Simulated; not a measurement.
# K4F4Na2In2, PBE with spin-orbit coupling: a self-consistent calculation at fixed positions

Program: an electronic-structure code (development build), plane waves with its own PAW datasets. The cell is a known structure type with other elements put in, then strained and with its atoms displaced. It was generated, and needn't be a real material.

## Input

Lengths are in Å, energies in eV and positions fractional. Keys for the starting density, mixing and convergence are left out.

```yaml
crystal:
  lattice:
    - [-0.007611, -0.012642, 6.399439]
    - [6.40882, -0.002731, -0.007636]
    - [3.205157, 7.132917, -3.217745]
  atoms:
    - { symbol: K, position: [0.809263, 0.445467, 0.637945] }
    - { symbol: K, position: [0.127663, 0.539891, 0.365086] }
    - { symbol: K, position: [0.69387, 0.075766, 0.403306] }
    - { symbol: K, position: [0.289991, 0.908285, 0.699254] }
    - { symbol: F, position: [0.684555, 0.60813, 0.216193] }
    - { symbol: F, position: [0.324515, 0.327005, 0.805724] }
    - { symbol: F, position: [0.885172, 0.866329, 0.78607] }
    - { symbol: F, position: [0.086999, 0.174372, 0.174339] }
    - { symbol: Na, position: [0.25155, 0.984319, 0.003925] }
    - { symbol: Na, position: [0.721536, 0.973271, 0.045946] }
    - { symbol: In, position: [0.77896, 0.542716, 0.979837] }
    - { symbol: In, position: [0.252071, 0.510569, 0.954102] }
kpoints:
  mp_grid: { grid: [3, 3, 3], shift: [0.0, 0.0, 0.0] }
magnetization:
  noncollinear: true
  spin_orbit: true
scf:
  occupations: { method: gaussian, width: 0.1934 }
hamiltonian:
  pseudopotentials: { kind: paw_fr }
  xc: pbe
basis:
  ecutwfc: 420
```

## Result

- Free energy: -23559.0689 eV per cell, -1963.2557 eV per atom (its zero depends on the PAW datasets)
- Energy extrapolated to zero smearing: -23559.0480 eV per cell
- Valence electrons: 108
- k-points at the start of the run: 14
- Spin: spinor wavefunctions, with every site's spin moment under 0.01 μB

Electrons near each atom are the smooth valence density's integral over a sphere (radii in Å: K 1.40, F 0.96, Na 1.40, In 1.40). The spheres may overlap, only waves up to 11 Å⁻¹ are summed, and the values aren't ionic charges.

| Atom | Electrons |
|---|---|
| K 1 | 7.86 |
| K 2 | 7.86 |
| K 3 | 7.84 |
| K 4 | 7.93 |
| F 5 | 6.65 |
| F 6 | 6.67 |
| F 7 | 6.65 |
| F 8 | 6.61 |
| Na 9 | 8.28 |
| Na 10 | 8.30 |
| In 11 | 11.41 |
| In 12 | 11.49 |

Long-wave Fourier components of the smooth valence density, as its integral over the cell times exp(-iG·r), in electrons:

| h k l | d, Å | Re | Im |
|---|---|---|---|
| 0 0 1 | 7.128 | 28.3 | 5.51 |
| 0 1 0 | 5.847 | -7.91 | 3.19 |
| 1 0 -1 | 5.847 | -9.39 | -4.09 |
| 0 1 1 | 5.843 | -6.57 | 3.85 |
| 1 0 0 | 5.830 | 8.72 | 2.12 |
| 1 -1 -1 | 4.534 | 4.45 | -1.92 |
| 1 1 0 | 4.523 | -11.7 | -1.00 |
| 1 -1 -2 | 3.829 | -4.27 | 6.73 |
| 1 1 -1 | 3.825 | -1.33 | -6.41 |
| 1 0 -2 | 3.822 | -11.6 | 4.37 |
| 1 -1 0 | 3.822 | 4.36 | -1.61 |
| 0 1 -1 | 3.819 | 1.02 | 4.56 |
| 0 1 2 | 3.816 | -2.80 | -9.08 |
| 1 1 1 | 3.813 | -10.0 | -1.16 |

This state isn't known to be the ground state.
